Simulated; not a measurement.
# SeCl2Yb2, a composed functional: a self-consistent calculation at fixed positions

Program: an electronic-structure code (development build), plane waves with its own PAW datasets. The cell is a known structure type with other elements put in, then strained and with its atoms displaced. It was generated, and needn't be a real material.

## Input

Lengths are in Å, energies in eV and positions fractional. Keys for the starting density, mixing and convergence are left out.

```yaml
crystal:
  lattice:
    - [2.168171, 3.754867, 0.000562]
    - [-2.168471, 3.75504, -0.000257]
    - [0.001459, 0.000314, 7.7215]
  atoms:
    - { symbol: Se, position: [0.014058, 0.988962, 0.015855] }
    - { symbol: Cl, position: [0.340762, 0.348981, 0.622555] }
    - { symbol: Cl, position: [0.687083, 0.632021, 0.385186] }
    - { symbol: Yb, position: [0.364322, 0.295458, 0.307977] }
    - { symbol: Yb, position: [0.644884, 0.697251, 0.699881] }
kpoints:
  mp_grid: { grid: [3, 3, 1], shift: [0, 0, 0] }
magnetization:
  spin_polarized: false
scf:
  occupations: { method: fermi_dirac }
hamiltonian:
  pseudopotentials: { kind: paw }
  xc:
    exchange: pbe
    correlation: pbe
    exx: { coeff: 0.482, omega: 0.176 }
basis:
  ecutwfc: 420
```

## Result

The hybrid ran on the mesh above. Its free energy and density were then corrected to a 5×5×3 mesh, by adding the change that a PBE run showed between the two meshes.

- Free energy: -35228.5720 eV per cell, -7045.7144 eV per atom (its zero depends on the PAW datasets)
- Valence electrons: 78
- k-points at the start of the run: 5
- Spin: not polarised

Electrons near each atom are the smooth valence density's integral over a sphere (radii in Å: Se 1.40, Cl 1.28, Yb 1.40). The spheres may overlap, only waves up to 11 Å⁻¹ are summed, and the values aren't ionic charges.

| Atom | Electrons |
|---|---|
| Se 1 | 14.97 |
| Cl 2 | 6.51 |
| Cl 3 | 6.51 |
| Yb 4 | 22.28 |
| Yb 5 | 22.28 |

Long-wave Fourier components of the smooth valence density, as its integral over the cell times exp(-iG·r), in electrons:

| h k l | d, Å | Re | Im |
|---|---|---|---|
| 0 0 1 | 7.721 | -8.78 | -0.95 |
| 0 0 2 | 3.861 | -15.7 | -1.11 |
| 0 1 0 | 3.756 | -4.65 | 0.25 |
| 1 0 0 | 3.755 | -15.5 | -0.04 |
| 1 1 0 | 3.755 | -11.3 | -0.01 |
| 0 1 -1 | 3.378 | 46.5 | 3.62 |
| 1 0 1 | 3.378 | 1.19 | -2.12 |
| 1 1 1 | 3.377 | 43.4 | -2.31 |
| 0 1 1 | 3.377 | -8.19 | -0.02 |
| 1 1 -1 | 3.377 | -2.27 | 0.52 |
| 1 0 -1 | 3.377 | 43.0 | 0.12 |
| 1 0 2 | 2.692 | 34.5 | -4.46 |
| 0 1 -2 | 2.692 | 2.48 | 2.30 |
| 1 1 2 | 2.692 | 11.5 | -2.39 |

This state isn't known to be the ground state.
